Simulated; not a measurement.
# Mn3GeO8, a composed functional: a self-consistent calculation at fixed positions

Program: an electronic-structure code (development build), plane waves with its own PAW datasets. The cell is a known structure type with other elements put in, at an estimated volume. It was generated, and needn't be a real material.

## Input

Lengths are in Å, energies in eV and positions fractional. Keys for the starting density, mixing and convergence are left out.

```yaml
crystal:
  lattice:
    - [0.0, 4.86839461, 0.0]
    - [4.86839461, 0.0, 0.0]
    - [2.43419731, 2.43419731, -5.08336272]
  atoms:
    - { symbol: Mn, position: [0.5, 0.5, 0.0] }
    - { symbol: Mn, position: [0.75, 0.25, 0.5] }
    - { symbol: Mn, position: [0.25, 0.75, 0.5] }
    - { symbol: Ge, position: [0.0, 0.0, 0.0] }
    - { symbol: O, position: [0.5414, 0.5414, 0.318] }
    - { symbol: O, position: [0.4586, 0.8594, 0.682] }
    - { symbol: O, position: [0.1406, 0.1406, 0.318] }
    - { symbol: O, position: [0.8594, 0.4586, 0.682] }
    - { symbol: O, position: [0.3074, 0.3074, 0.8192] }
    - { symbol: O, position: [0.6926, 0.1266, 0.1808] }
    - { symbol: O, position: [0.8734, 0.8734, 0.8192] }
    - { symbol: O, position: [0.1266, 0.6926, 0.1808] }
kpoints:
  mp_grid: { grid: [4, 4, 4], shift: [0.0, 0.0, 0.0] }
magnetization:
  spin_polarized: false
scf:
  occupations: { method: fermi_dirac }
  lower_state_search: "off"
hamiltonian:
  pseudopotentials: { kind: paw }
  xc: { exchange: { pbe: 0.4, b88: 0.6 }, correlation: pbe }
basis:
  ecutwfc: 420
```

## Result

- Free energy: -20546.7198 eV per cell, -1712.2267 eV per atom (its zero depends on the PAW datasets)
- Energy extrapolated to zero smearing: -20546.5141 eV per cell
- Valence electrons: 107
- k-points at the start of the run: 13
- Spin: not polarised

Electrons near each atom are the smooth valence density's integral over a sphere (radii in Å: Mn 1.40, Ge 1.40, O 0.95). The spheres may overlap, only waves up to 11 Å⁻¹ are summed, and the values aren't ionic charges.

| Atom | Electrons |
|---|---|
| Mn 1 | 14.43 |
| Mn 2 | 14.67 |
| Mn 3 | 14.67 |
| Ge 4 | 14.98 |
| O 5 | 5.56 |
| O 6 | 5.56 |
| O 7 | 5.56 |
| O 8 | 5.56 |
| O 9 | 5.67 |
| O 10 | 5.67 |
| O 11 | 5.67 |
| O 12 | 5.67 |

Long-wave Fourier components of the smooth valence density, as its integral over the cell times exp(-iG·r), in electrons:

| h k l | d, Å | Re | Im |
|---|---|---|---|
| 0 0 1 | 5.083 | -0.80 | 0.00 |
| 0 1 0 | 4.391 | -0.79 | 0.00 |
| 0 1 1 | 4.391 | -0.79 | 0.00 |
| 1 0 0 | 4.391 | -0.79 | 0.00 |
| 1 0 1 | 4.391 | -0.79 | 0.00 |
| 1 -1 0 | 3.442 | 1.73 | 0.00 |
| 1 1 1 | 3.442 | 1.73 | 0.00 |
| 1 -1 1 | 2.850 | 38.5 | 0.88 |
| 1 -1 -1 | 2.850 | 38.5 | -0.88 |
| 1 1 0 | 2.850 | 38.5 | 0.88 |
| 1 1 2 | 2.850 | 38.5 | -0.88 |
| 0 1 2 | 2.781 | 3.97 | 0.00 |
| 1 0 2 | 2.781 | 3.97 | 0.00 |
| 0 1 -1 | 2.781 | 3.97 | 0.00 |

This state isn't known to be the ground state.
